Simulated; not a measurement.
# B2Mo, PBE with spin-orbit coupling: a self-consistent calculation at fixed positions

Program: an electronic-structure code (development build), plane waves with its own PAW datasets. The cell is strained, with displaced atoms. It was generated, and needn't be a real material.

## Input

Lengths are in Å, energies in eV and positions fractional. Keys for the starting density, mixing and convergence are left out.

```yaml
crystal:
  lattice:
    - [2.986523, -0.024157, 0.043092]
    - [-1.514182, 2.73157, -0.018027]
    - [0.0455, 0.00429, 3.084258]
  atoms:
    - { symbol: B, position: [0.33549, 0.623609, 0.49477] }
    - { symbol: B, position: [0.659774, 0.338445, 0.500679] }
    - { symbol: Mo, position: [0.002336, 0.979905, 0.989388], spin: 2, spin_axis: [0.01475, 0.00139, 0.99989] }
kpoints:
  mp_grid: { grid: [7, 7, 6], shift: [0.5, 0.5, 0.0] }
magnetization:
  noncollinear: true
  spin_orbit: true
scf:
  occupations: { method: cold, width: 0.1963 }
hamiltonian:
  pseudopotentials: { kind: paw_fr }
  xc: pbe
basis:
  ecutwfc: 420
```

## Result

- Free energy: -5269.5099 eV per cell, -1756.5033 eV per atom (its zero depends on the PAW datasets)
- Energy extrapolated to zero smearing: -5269.5093 eV per cell
- Valence electrons: 20
- k-points at the start of the run: 294
- Spin: spinor wavefunctions, with every site's spin moment under 0.01 μB

Electrons near each atom are the smooth valence density's integral over a sphere (radii in Å: B 1.15, Mo 1.40). The spheres may overlap, only waves up to 11 Å⁻¹ are summed, and the values aren't ionic charges.

| Atom | Electrons |
|---|---|
| B 1 | 3.62 |
| B 2 | 3.62 |
| Mo 3 | 13.24 |

Long-wave Fourier components of the smooth valence density, as the integral over the cell of the density times exp(-iG·r), in electrons:

| h k l | d, Å | Re | Im |
|---|---|---|---|
| 0 0 1 | 3.083 | 5.01 | 0.50 |
| 0 1 0 | 2.719 | 5.33 | 0.69 |
| 1 -1 0 | 2.635 | 5.85 | -0.86 |
| 1 0 0 | 2.600 | 5.35 | -0.12 |
| 0 1 1 | 2.042 | 5.24 | 0.98 |
| 0 1 -1 | 2.036 | 5.24 | 0.35 |
| 1 -1 1 | 2.027 | 4.79 | -0.36 |
| 1 0 1 | 2.014 | 4.97 | 0.24 |
| 1 -1 -1 | 1.979 | 4.42 | -0.90 |
| 1 0 -1 | 1.962 | 4.70 | -0.34 |
| 1 -2 0 | 1.560 | 2.53 | -0.68 |
| 0 0 2 | 1.542 | 2.56 | 0.31 |
| 1 1 0 | 1.539 | 2.54 | 0.29 |
| 2 -1 0 | 1.493 | 2.11 | -0.32 |

This state isn't known to be the ground state.
